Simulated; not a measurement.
# Sn3Y, a composed functional: a self-consistent calculation at fixed positions

Program: an electronic-structure code (development build), plane waves with its own PAW datasets. The cell matches entry 4343790 of the Crystallography Open Database, at 0.976 times its volume per atom.

## Input

Lengths are in Å, energies in eV and positions fractional. Keys for the starting density, mixing and convergence are left out.

```yaml
crystal:
  lattice:
    - [4.627638, 0.0, 0.0]
    - [0.0, 4.627638, 0.0]
    - [0.0, 0.0, 4.627638]
  atoms:
    - { symbol: Sn, position: [0.0, 0.5, 0.5] }
    - { symbol: Sn, position: [0.5, 0.0, 0.5] }
    - { symbol: Sn, position: [0.5, 0.5, 0.0] }
    - { symbol: "Y", position: [0.0, 0.0, 0.0] }
kpoints:
  mp_grid: { grid: [2, 2, 2], shift: [0, 0, 0] }
magnetization:
  spin_polarized: false
scf:
  occupations: { method: gaussian, width: 0.0428 }
hamiltonian:
  pseudopotentials: { kind: paw }
  xc: { preset: r2scan0, exx: 0.238 }
basis:
  ecutwfc: 500
```

## Result

The hybrid ran on the mesh above. Its free energy and density were then corrected to a 4×4×4 mesh, by adding the change that an r2SCAN run showed between the two meshes.

- Free energy: -21976.5510 eV per cell, -5494.1378 eV per atom (its zero depends on the PAW datasets)
- Valence electrons: 53
- k-points at the start of the run: 4
- Spin: not polarised

Electrons near each atom are the smooth valence density's integral over a sphere (radii in Å: Sn 1.40, Y 1.40). The spheres may overlap, only waves up to 11 Å⁻¹ are summed, and the values aren't ionic charges.

| Atom | Electrons |
|---|---|
| Sn 1 | 12.26 |
| Sn 2 | 12.26 |
| Sn 3 | 12.26 |
| Y 4 | 8.82 |

Long-wave Fourier components of the smooth valence density, as its integral over the cell times exp(-iG·r), in electrons:

| h k l | d, Å | Re | Im |
|---|---|---|---|
| 0 0 1 | 4.628 | -3.20 | 0.00 |
| 0 1 0 | 4.628 | -3.20 | 0.00 |
| 1 0 0 | 4.628 | -3.20 | 0.00 |
| 0 1 1 | 3.272 | -3.15 | 0.00 |
| 0 1 -1 | 3.272 | -3.15 | 0.00 |
| 1 0 1 | 3.272 | -3.15 | 0.00 |
| 1 0 -1 | 3.272 | -3.15 | 0.00 |
| 1 1 0 | 3.272 | -3.15 | 0.00 |
| 1 -1 0 | 3.272 | -3.15 | 0.00 |
| 1 1 1 | 2.672 | 26.4 | 0.00 |
| 1 1 -1 | 2.672 | 26.4 | 0.00 |
| 1 -1 1 | 2.672 | 26.4 | 0.00 |
| 1 -1 -1 | 2.672 | 26.4 | 0.00 |
| 0 0 2 | 2.314 | 22.3 | 0.00 |

This state isn't known to be the ground state.
